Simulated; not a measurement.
# AuCr2, a composed functional: a self-consistent calculation at fixed positions

Program: an electronic-structure code (development build), plane waves with its own PAW datasets. The cell is a known structure type with other elements put in, at an estimated volume. It was generated, and needn't be a real material.

## Input

Lengths are in Å, energies in eV and positions fractional. Keys for the starting density, mixing and convergence are left out.

```yaml
crystal:
  lattice:
    - [0.0, 2.78360989, 2.78360989]
    - [2.78360989, 0.0, 2.78360989]
    - [2.78360989, 2.78360989, 0.0]
  atoms:
    - { symbol: Au, position: [0.0, 0.0, 0.0], spin: 0.0 }
    - { symbol: Cr, position: [0.25, 0.25, 0.25], spin: 3.0 }
    - { symbol: Cr, position: [0.75, 0.75, 0.75], spin: 3.0 }
kpoints:
  mp_grid: { grid: [3, 3, 3], shift: [0, 0, 0] }
magnetization:
  spin_polarized: true
scf:
  occupations: { method: gaussian, width: 0.1142 }
  lower_state_search: full
hamiltonian:
  pseudopotentials: { kind: paw }
  xc: { preset: r2scan0, exx: 0.241 }
basis:
  ecutwfc: 500
```

## Result

- Free energy: -19919.4975 eV per cell, -6639.8325 eV per atom (its zero depends on the PAW datasets)
- Energy extrapolated to zero smearing: -19919.4975 eV per cell
- Valence electrons: 47
- Spin: collinear
- Total spin moment of the cell: about -0.1 μB

Electrons near each atom are the smooth valence density's integral over a sphere (radii in Å: Au 1.40, Cr 1.40). The spheres may overlap, only waves up to 11 Å⁻¹ are summed, and the values aren't ionic charges. The spin moments are the program's own, from other spheres that don't overlap.

| Atom | Electrons | Spin moment, μB |
|---|---|---|
| Au 1 | 18.74 | -0.01 |
| Cr 2 | 13.85 | 3.45 |
| Cr 3 | 13.84 | -3.49 |

Long-wave Fourier components of the smooth valence density, as its integral over the cell times exp(-iG·r), in electrons:

| h k l | d, Å | Re | Im |
|---|---|---|---|
| 0 0 1 | 3.214 | 12.4 | 0.00 |
| 0 1 0 | 3.214 | 12.4 | 0.00 |
| 1 0 0 | 3.214 | 12.4 | 0.00 |
| 1 1 1 | 3.214 | 12.4 | 0.00 |
| 0 1 1 | 2.784 | -7.00 | 0.00 |
| 1 0 1 | 2.784 | -7.00 | -0.01 |
| 1 1 0 | 2.784 | -7.00 | 0.00 |
| 0 1 -1 | 1.968 | 20.0 | 0.00 |
| 1 0 -1 | 1.968 | 20.0 | 0.00 |
| 1 1 2 | 1.968 | 20.0 | 0.00 |
| 1 2 1 | 1.968 | 20.0 | 0.00 |
| 1 -1 0 | 1.968 | 20.0 | 0.00 |
| 2 1 1 | 1.968 | 20.0 | 0.00 |
| 0 1 2 | 1.679 | 4.91 | -0.01 |

This state isn't known to be the ground state.
